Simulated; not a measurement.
# Ho2Te2Si2, r2SCAN: a self-consistent calculation at fixed positions

Program: an electronic-structure code (development build), plane waves with its own PAW datasets. The cell is a known structure type with other elements put in, at an estimated volume. It was generated, and needn't be a real material.

## Input

Lengths are in Å, energies in eV and positions fractional. Keys for the starting density, mixing and convergence are left out.

```yaml
crystal:
  lattice:
    - [2.372037, 4.108488, 0.0]
    - [-2.372037, 4.108488, 0.0]
    - [0.0, 0.0, 7.429879]
  atoms:
    - { symbol: Ho, position: [0.0, 0.0, 0.0] }
    - { symbol: Ho, position: [0.0, 0.0, 0.5] }
    - { symbol: Te, position: [0.3333, 0.3334, 0.6907] }
    - { symbol: Te, position: [0.6666, 0.6667, 0.1907] }
    - { symbol: Si, position: [0.3333, 0.3334, 0.2802] }
    - { symbol: Si, position: [0.6666, 0.6667, 0.7802] }
kpoints:
  mp_grid: { grid: [5, 5, 3], shift: [0.0, 0.0, 0.5] }
magnetization:
  spin_polarized: false
scf:
  occupations: { method: fermi_dirac }
  lower_state_search: standard
hamiltonian:
  pseudopotentials: { kind: paw }
  xc: r2scan
basis:
  ecutwfc: 500
```

## Result

- Free energy: -37924.8548 eV per cell, -6320.8091 eV per atom (its zero depends on the PAW datasets)
- Energy extrapolated to zero smearing: -37924.4704 eV per cell
- Valence electrons: 82
- k-points at the start of the run: 24
- Spin: not polarised

Electrons near each atom are the smooth valence density's integral over a sphere (radii in Å: Ho 1.40, Te 1.40, Si 1.40). The spheres may overlap, only waves up to 11 Å⁻¹ are summed, and the values aren't ionic charges.

| Atom | Electrons |
|---|---|
| Ho 1 | 18.93 |
| Ho 2 | 18.93 |
| Te 3 | 14.21 |
| Te 4 | 14.21 |
| Si 5 | 3.14 |
| Si 6 | 3.14 |

Long-wave Fourier components of the smooth valence density, as its integral over the cell times exp(-iG·r), in electrons:

| h k l | d, Å | Re | Im |
|---|---|---|---|
| 0 1 0 | 4.109 | 18.5 | 0.00 |
| 1 0 0 | 4.109 | 18.5 | 0.00 |
| 1 1 0 | 4.109 | 18.5 | 0.00 |
| 0 0 2 | 3.715 | 11.3 | -13.7 |
| 0 1 1 | 3.595 | 14.6 | 7.29 |
| 0 1 -1 | 3.595 | -14.6 | 7.30 |
| 1 0 1 | 3.595 | 14.6 | 7.30 |
| 1 0 -1 | 3.595 | -14.6 | 7.29 |
| 1 1 1 | 3.595 | -14.6 | -7.30 |
| 1 1 -1 | 3.595 | 14.6 | -7.30 |
| 0 1 2 | 2.756 | 32.6 | 5.57 |
| 0 1 -2 | 2.756 | 32.6 | -5.58 |
| 1 0 2 | 2.756 | 32.6 | 5.58 |
| 1 0 -2 | 2.756 | 32.6 | -5.57 |

This state isn't known to be the ground state.
